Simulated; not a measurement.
# Ti6Al2, a composed functional: a self-consistent calculation at fixed positions

Program: an electronic-structure code (development build), plane waves with its own PAW datasets. The cell is strained, with displaced atoms. It was generated, and needn't be a real material.

## Input

Lengths are in Å, energies in eV and positions fractional. Keys for the starting density, mixing and convergence are left out.

```yaml
crystal:
  lattice:
    - [2.663582, 5.0449, -0.008351]
    - [-2.886846, 5.173802, 0.03757]
    - [-0.037157, 0.01365, 4.540857]
  atoms:
    - { symbol: Ti, position: [0.853987, 0.333218, 0.243858] }
    - { symbol: Ti, position: [0.645273, 0.166826, 0.740569] }
    - { symbol: Ti, position: [0.806454, 0.856118, 0.284423] }
    - { symbol: Ti, position: [0.184959, 0.656328, 0.762204] }
    - { symbol: Ti, position: [0.320273, 0.837088, 0.238176] }
    - { symbol: Ti, position: [0.172262, 0.15785, 0.706883] }
    - { symbol: Al, position: [0.337089, 0.328829, 0.267795] }
    - { symbol: Al, position: [0.664234, 0.644361, 0.74985] }
kpoints:
  mp_grid: { grid: [4, 4, 4], shift: [0.0, 0.0, 0.5] }
magnetization:
  spin_polarized: false
scf:
  occupations: { method: fermi_dirac }
  lower_state_search: "off"
hamiltonian:
  pseudopotentials: { kind: paw }
  xc: { exchange: { slater: 0.28, rpbe: 0.72 }, correlation: vwn5 }
basis:
  ecutwfc: 420
```

## Result

- Free energy: -16120.0083 eV per cell, -2015.0010 eV per atom (its zero depends on the PAW datasets)
- Energy extrapolated to zero smearing: -16119.8697 eV per cell
- Valence electrons: 78
- k-points at the start of the run: 32
- Spin: not polarised

Electrons near each atom are the smooth valence density's integral over a sphere (radii in Å: Ti 1.40, Al 1.40). The spheres may overlap, only waves up to 11 Å⁻¹ are summed, and the values aren't ionic charges.

| Atom | Electrons |
|---|---|
| Ti 1 | 11.08 |
| Ti 2 | 11.11 |
| Ti 3 | 11.04 |
| Ti 4 | 11.05 |
| Ti 5 | 11.09 |
| Ti 6 | 11.12 |
| Al 7 | 2.46 |
| Al 8 | 2.39 |

Long-wave Fourier components of the smooth valence density, as its integral over the cell times exp(-iG·r), in electrons:

| h k l | d, Å | Re | Im |
|---|---|---|---|
| 1 1 0 | 5.105 | 6.90 | -0.30 |
| 0 1 0 | 4.968 | 9.22 | -1.16 |
| 1 0 0 | 4.784 | 5.83 | -1.78 |
| 0 0 1 | 4.540 | -3.58 | -0.12 |
| 1 1 1 | 3.402 | -10.6 | 0.01 |
| 1 1 -1 | 3.384 | 15.9 | -0.80 |
| 0 1 1 | 3.381 | 8.74 | 0.38 |
| 0 1 -1 | 3.323 | -13.9 | 3.06 |
| 1 0 -1 | 3.312 | -13.8 | 1.40 |
| 1 0 1 | 3.274 | 11.6 | -3.09 |
| 1 2 0 | 2.961 | -13.3 | 2.55 |
| 2 1 0 | 2.844 | -13.0 | -7.00 |
| 1 -1 0 | 2.773 | -13.0 | 1.88 |
| 2 2 0 | 2.553 | -20.8 | -0.43 |

This state isn't known to be the ground state.
